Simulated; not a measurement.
# I2Sb2Se4Mn2, r2SCAN: a self-consistent calculation at fixed positions

Program: an electronic-structure code (development build), plane waves with its own PAW datasets. The cell is a slab in vacuum. It was generated, and needn't be a real material.

## Input

Lengths are in Å, energies in eV and positions fractional. Keys for the starting density, mixing and convergence are left out.

```yaml
crystal:
  lattice:
    - [6.712309, 0.0, 0.0]
    - [0.188607, 9.662989, 0.0]
    - [0.0, 0.0, 20.19290855]
  atoms:
    - { symbol: I, position: [0.690755, 0.91451, 0.43435606] }
    - { symbol: I, position: [0.192987, 0.08338, 0.48692894] }
    - { symbol: Sb, position: [0.557152, 0.328491, 0.42093986] }
    - { symbol: Sb, position: [0.28933, 0.666711, 0.50034293] }
    - { symbol: Se, position: [0.956553, 0.72198, 0.57906015] }
    - { symbol: Se, position: [0.685345, 0.242355, 0.54232611] }
    - { symbol: Se, position: [0.697188, 0.54803, 0.43140712] }
    - { symbol: Se, position: [0.178409, 0.448096, 0.49271823] }
    - { symbol: Mn, position: [0.850816, 0.476773, 0.55976379] }
    - { symbol: Mn, position: [0.824329, 0.99735, 0.56367724] }
kpoints:
  mp_grid: { grid: [3, 2, 1], shift: [0.5, 0.5, 0.0] }
magnetization:
  spin_polarized: false
scf:
  occupations: { method: methfessel_paxton, width: 0.1823 }
  lower_state_search: "off"
hamiltonian:
  pseudopotentials: { kind: paw }
  xc: r2scan
efield:
  axis: 3
  dipole_correction: true
  amplitude: -0.3
basis:
  ecutwfc: 500
```

## Result

- Free energy: -57767.0361 eV per cell, -5776.7036 eV per atom (its zero depends on the PAW datasets)
- Energy extrapolated to zero smearing: -57767.0262 eV per cell
- Valence electrons: 158
- k-points at the start of the run: 3
- Spin: not polarised

Electrons near each atom are the smooth valence density's integral over a sphere (radii in Å: I 1.40, Sb 1.40, Se 1.40, Mn 1.40). The spheres may overlap, only waves up to 11 Å⁻¹ are summed, and the values aren't ionic charges.

| Atom | Electrons |
|---|---|
| I 1 | 15.03 |
| I 2 | 15.03 |
| Sb 3 | 12.97 |
| Sb 4 | 13.05 |
| Se 5 | 14.92 |
| Se 6 | 14.96 |
| Se 7 | 15.04 |
| Se 8 | 15.15 |
| Mn 9 | 14.03 |
| Mn 10 | 13.83 |

Long-wave Fourier components of the smooth valence density, as its integral over the cell times exp(-iG·r), in electrons:

| h k l | d, Å | Re | Im |
|---|---|---|---|
| 0 0 1 | 20.193 | -147 | 0.55 |
| 0 0 2 | 10.097 | 116 | -1.59 |
| 0 1 0 | 9.663 | -16.7 | -2.34 |
| 0 1 1 | 8.716 | 11.4 | 5.53 |
| 0 1 -1 | 8.716 | 19.4 | 0.74 |
| 0 1 2 | 6.981 | -6.36 | -9.17 |
| 0 1 -2 | 6.981 | -18.1 | -1.18 |
| 0 0 3 | 6.731 | -74.8 | 3.24 |
| 1 0 0 | 6.711 | 8.68 | 33.0 |
| 1 0 1 | 6.369 | -10.6 | -7.66 |
| 1 0 -1 | 6.369 | -6.22 | -46.8 |
| 1 0 2 | 5.589 | 12.6 | -22.2 |
| 1 0 -2 | 5.589 | 2.70 | 45.3 |
| 1 1 0 | 5.563 | 4.03 | 21.2 |

This state isn't known to be the ground state.
